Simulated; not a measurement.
# PbHo, a composed functional: a self-consistent calculation at fixed positions

Program: an electronic-structure code (development build), plane waves with its own PAW datasets. The system is an isolated atom, molecule or cluster in a periodic box.

## Input

Lengths are in Å, energies in eV and positions fractional. Keys for the starting density, mixing and convergence are left out.

```yaml
crystal:
  lattice:
    - [11.107342, 0.0, 0.0]
    - [0.0, 10.997638, 0.0]
    - [0.0, 0.0, 13.138257]
  atoms:
    - { symbol: Pb, position: [0.300342, 0.234934, 0.881832] }
    - { symbol: Ho, position: [0.370596, 0.99346, 0.773842] }
kpoints:
  mp_grid: { grid: [1, 1, 1], shift: [0.0, 0.0, 0.0] }
magnetization:
  spin_polarized: false
scf:
  occupations: { method: fermi_dirac }
  lower_state_search: "off"
hamiltonian:
  pseudopotentials: { kind: paw }
  xc: { exchange: { pbe: 0.34, b88: 0.66 }, correlation: pbe }
basis:
  ecutwfc: 420
```

## Result

- Free energy: -23269.4918 eV per cell, -11634.7459 eV per atom (its zero depends on the PAW datasets)
- Energy extrapolated to zero smearing: -23269.0293 eV per cell
- Valence electrons: 35
- k-points at the start of the run: 1
- Spin: not polarised

Electrons near each atom are the smooth valence density's integral over a sphere (radii in Å: Pb 1.40, Ho 1.40). The spheres may overlap, only waves up to 11 Å⁻¹ are summed, and the values aren't ionic charges.

| Atom | Electrons |
|---|---|
| Pb 1 | 11.93 |
| Ho 2 | 18.90 |

Long-wave Fourier components of the smooth valence density, as its integral over the cell times exp(-iG·r), in electrons:

| h k l | d, Å | Re | Im |
|---|---|---|---|
| 0 0 1 | 13.138 | 13.1 | 29.1 |
| 1 0 0 | 11.107 | -17.9 | -27.2 |
| 0 1 0 | 10.998 | 21.2 | -12.6 |
| 1 0 1 | 8.482 | 17.2 | -27.0 |
| 1 0 -1 | 8.482 | -27.1 | 4.74 |
| 0 1 1 | 8.433 | 11.9 | 10.6 |
| 0 1 -1 | 8.433 | -4.11 | -29.3 |
| 1 1 0 | 7.815 | -25.0 | -11.6 |
| 1 -1 0 | 7.815 | -2.01 | -18.5 |
| 1 1 1 | 6.717 | 1.48 | -20.3 |
| 1 1 -1 | 6.717 | -22.7 | 20.0 |
| 1 -1 1 | 6.717 | 22.4 | -11.2 |
| 1 -1 -1 | 6.717 | -10.0 | -0.10 |
| 0 0 2 | 6.569 | -16.7 | 17.6 |

This state isn't known to be the ground state.
